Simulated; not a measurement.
# Co2Sb2Re2, a composed functional: a self-consistent calculation at fixed positions

Program: an electronic-structure code (development build), plane waves with its own PAW datasets. The cell is a known structure type with other elements put in, then strained and with its atoms displaced. It was generated, and needn't be a real material.

## Input

Lengths are in Å, energies in eV and positions fractional. Keys for the starting density, mixing and convergence are left out.

```yaml
crystal:
  lattice:
    - [4.685664, -0.096064, -0.053808]
    - [-0.115364, 5.6392, 0.00934]
    - [-0.03984, 0.005759, 3.548076]
  atoms:
    - { symbol: Co, position: [0.293211, 0.00551, 0.003562] }
    - { symbol: Co, position: [0.745434, 0.50346, 0.429375] }
    - { symbol: Sb, position: [0.987609, 0.346122, 0.94597] }
    - { symbol: Sb, position: [0.952523, 0.889245, 0.475886] }
    - { symbol: Re, position: [0.46225, 0.638665, 0.005332] }
    - { symbol: Re, position: [0.540401, 0.125831, 0.511279] }
kpoints:
  mp_grid: { grid: [3, 2, 4], shift: [0, 0, 0] }
magnetization:
  spin_polarized: false
scf:
  occupations: { method: fermi_dirac, width: 0.078 }
hamiltonian:
  pseudopotentials: { kind: paw }
  xc: { exchange: pbesol, correlation: pbesol, exx: { coeff: 0.391 } }
basis:
  ecutwfc: 420
```

## Result

The hybrid ran on the mesh above. Its free energy and density were then corrected to a 4×3×5 mesh, by adding the change that a PBEsol run showed between the two meshes.

- Free energy: -44679.9003 eV per cell, -7446.6500 eV per atom (its zero depends on the PAW datasets)
- Valence electrons: 94
- k-points at the start of the run: 14
- Spin: not polarised

Electrons near each atom are the smooth valence density's integral over a sphere (radii in Å: Co 1.39, Sb 1.40, Re 1.40). The spheres may overlap, only waves up to 11 Å⁻¹ are summed, and the values aren't ionic charges.

| Atom | Electrons |
|---|---|
| Co 1 | 18.24 |
| Co 2 | 18.23 |
| Sb 3 | 13.52 |
| Sb 4 | 13.60 |
| Re 5 | 13.75 |
| Re 6 | 14.04 |

Long-wave Fourier components of the smooth valence density, as its integral over the cell times exp(-iG·r), in electrons:

| h k l | d, Å | Re | Im |
|---|---|---|---|
| 0 1 0 | 5.636 | 3.21 | -1.79 |
| 1 0 0 | 4.682 | -3.87 | 5.12 |
| 1 -1 0 | 3.676 | -3.68 | -19.6 |
| 0 0 1 | 3.547 | 0.85 | -4.06 |
| 1 1 0 | 3.531 | -0.76 | -24.3 |
| 0 1 1 | 3.006 | 5.77 | 1.97 |
| 0 1 -1 | 2.999 | -2.30 | -4.21 |
| 1 0 -1 | 2.859 | -8.10 | -30.4 |
| 0 2 0 | 2.818 | 21.9 | -0.39 |
| 1 0 1 | 2.797 | 1.91 | -26.9 |
| 1 -1 -1 | 2.578 | 1.24 | 20.7 |
| 1 -1 1 | 2.528 | -13.2 | 13.6 |
| 1 1 -1 | 2.522 | -0.01 | -20.4 |
| 1 1 1 | 2.483 | -5.29 | -24.4 |

This state isn't known to be the ground state.
